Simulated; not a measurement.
# K2MnSe2O6, a composed functional: a self-consistent calculation at fixed positions

Program: an electronic-structure code (development build), plane waves with its own PAW datasets. The cell is strained, with displaced atoms. It was generated, and needn't be a real material.

## Input

Lengths are in Å, energies in eV and positions fractional. Keys for the starting density, mixing and convergence are left out.

```yaml
crystal:
  lattice:
    - [2.890883, 5.003868, -0.001204]
    - [-2.887402, 5.001858, -0.001235]
    - [-0.001125, -3.336802, 6.405208]
  atoms:
    - { symbol: K, position: [0.175855, 0.188963, 0.572939] }
    - { symbol: K, position: [0.817764, 0.792033, 0.390394] }
    - { symbol: Mn, position: [0.013054, 0.015836, 0.041139] }
    - { symbol: Se, position: [0.613327, 0.611081, 0.8908] }
    - { symbol: Se, position: [0.37339, 0.361917, 0.095033] }
    - { symbol: O, position: [0.746063, 0.224584, 0.741834] }
    - { symbol: O, position: [0.732359, 0.789173, 0.764093] }
    - { symbol: O, position: [0.210623, 0.759395, 0.735641] }
    - { symbol: O, position: [0.238137, 0.716198, 0.220716] }
    - { symbol: O, position: [0.684287, 0.258007, 0.194192] }
    - { symbol: O, position: [0.226448, 0.257932, 0.200831] }
kpoints:
  mp_grid: { grid: [4, 4, 3], shift: [0.5, 0.0, 0.0] }
magnetization:
  spin_polarized: false
scf:
  occupations: { method: fermi_dirac }
  lower_state_search: "off"
hamiltonian:
  pseudopotentials: { kind: paw }
  xc: { exchange: { slater: 0.58, rpbe: 0.42 }, correlation: lyp }
basis:
  ecutwfc: 420
```

## Result

- Free energy: -20998.0759 eV per cell, -1908.9160 eV per atom (its zero depends on the PAW datasets)
- Energy extrapolated to zero smearing: -20997.9352 eV per cell
- Valence electrons: 101
- k-points at the start of the run: 24
- Spin: not polarised

Electrons near each atom are the smooth valence density's integral over a sphere (radii in Å: K 1.40, Mn 1.40, Se 1.40, O 0.95). The spheres may overlap, only waves up to 11 Å⁻¹ are summed, and the values aren't ionic charges.

| Atom | Electrons |
|---|---|
| K 1 | 7.81 |
| K 2 | 7.83 |
| Mn 3 | 14.16 |
| Se 4 | 14.95 |
| Se 5 | 17.22 |
| O 6 | 5.45 |
| O 7 | 5.39 |
| O 8 | 5.42 |
| O 9 | 5.66 |
| O 10 | 5.95 |
| O 11 | 5.69 |

Long-wave Fourier components of the smooth valence density, as its integral over the cell times exp(-iG·r), in electrons:

| h k l | d, Å | Re | Im |
|---|---|---|---|
| 0 0 1 | 6.404 | 27.6 | -3.08 |
| 1 0 0 | 4.843 | -1.11 | -2.07 |
| 1 1 -1 | 4.842 | 0.42 | -0.20 |
| 0 1 0 | 4.841 | -0.94 | -2.69 |
| 1 0 -1 | 4.439 | 6.99 | 1.63 |
| 0 1 -1 | 4.437 | 7.85 | -3.87 |
| 1 1 0 | 4.436 | 13.4 | 2.62 |
| 1 1 -2 | 3.466 | -17.3 | 1.72 |
| 1 0 1 | 3.465 | -21.3 | -4.46 |
| 0 1 1 | 3.464 | -18.8 | -4.77 |
| 0 0 2 | 3.202 | -5.42 | -11.5 |
| 1 0 -2 | 3.048 | 31.5 | 1.54 |
| 0 1 -2 | 3.048 | 33.0 | 0.44 |
| 1 1 1 | 3.047 | 32.2 | 0.76 |

This state isn't known to be the ground state.
